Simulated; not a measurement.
# LiB2O4, r2SCAN: a self-consistent calculation at fixed positions

Program: an electronic-structure code (development build), plane waves with its own PAW datasets. The cell is a known structure type with other elements put in, then strained and with its atoms displaced. It was generated, and needn't be a real material.

## Input

Lengths are in Å, energies in eV and positions fractional. Keys for the starting density, mixing and convergence are left out.

```yaml
crystal:
  lattice:
    - [0.057303, 4.100457, 0.00239]
    - [4.072075, 0.057303, -0.049782]
    - [2.103217, 2.07703, -3.231395]
  atoms:
    - { symbol: Li, position: [0.485769, 0.494008, 0.996003] }
    - { symbol: B, position: [0.758155, 0.278014, 0.496343] }
    - { symbol: O, position: [0.285331, 0.42079, 0.744131] }
    - { symbol: O, position: [0.590797, 0.031729, 0.237404] }
    - { symbol: O, position: [0.978535, 0.849217, 0.715891] }
    - { symbol: O, position: [0.176501, 0.747553, 0.217197] }
    - { symbol: B, position: [0.034201, 0.985131, 0.986647] }
kpoints:
  mp_grid: { grid: [5, 5, 6], shift: [0.5, 0.5, 0.0] }
magnetization:
  spin_polarized: false
scf:
  occupations: { method: fermi_dirac }
  lower_state_search: "off"
hamiltonian:
  pseudopotentials: { kind: paw }
  xc: r2scan
basis:
  ecutwfc: 500
```

## Result

- Free energy: -2785.9151 eV per cell, -397.9879 eV per atom (its zero depends on the PAW datasets)
- Energy extrapolated to zero smearing: -2785.8675 eV per cell
- Valence electrons: 33
- k-points at the start of the run: 76
- Spin: not polarised

Electrons near each atom are the smooth valence density's integral over a sphere (radii in Å: Li 1.40, B 1.15, O 0.95). The spheres may overlap, only waves up to 11 Å⁻¹ are summed, and the values aren't ionic charges.

| Atom | Electrons |
|---|---|
| Li 1 | 4.77 |
| B 2 | 2.07 |
| O 3 | 5.63 |
| O 4 | 5.54 |
| O 5 | 5.57 |
| O 6 | 5.81 |
| B 7 | 4.31 |

Long-wave Fourier components of the smooth valence density, as its integral over the cell times exp(-iG·r), in electrons:

| h k l | d, Å | Re | Im |
|---|---|---|---|
| 0 1 1 | 3.475 | 1.73 | -4.45 |
| 1 0 0 | 3.457 | 1.19 | -4.90 |
| 1 0 1 | 3.451 | 0.84 | 3.05 |
| 0 1 0 | 3.399 | 2.27 | 4.16 |
| 0 0 1 | 3.207 | 2.27 | 0.10 |
| 1 1 1 | 2.930 | -0.71 | 0.21 |
| 1 -1 0 | 2.849 | -0.09 | -0.55 |
| 1 1 2 | 2.181 | 4.16 | -10.8 |
| 1 -1 -1 | 2.149 | 1.51 | -10.3 |
| 1 1 0 | 2.146 | 3.82 | 10.0 |
| 1 -1 1 | 2.111 | 0.70 | 10.4 |
| 2 0 1 | 2.050 | -5.94 | -0.19 |
| 0 2 1 | 2.035 | -4.73 | 0.34 |
| 0 1 2 | 1.912 | -0.97 | -4.04 |

This state isn't known to be the ground state.
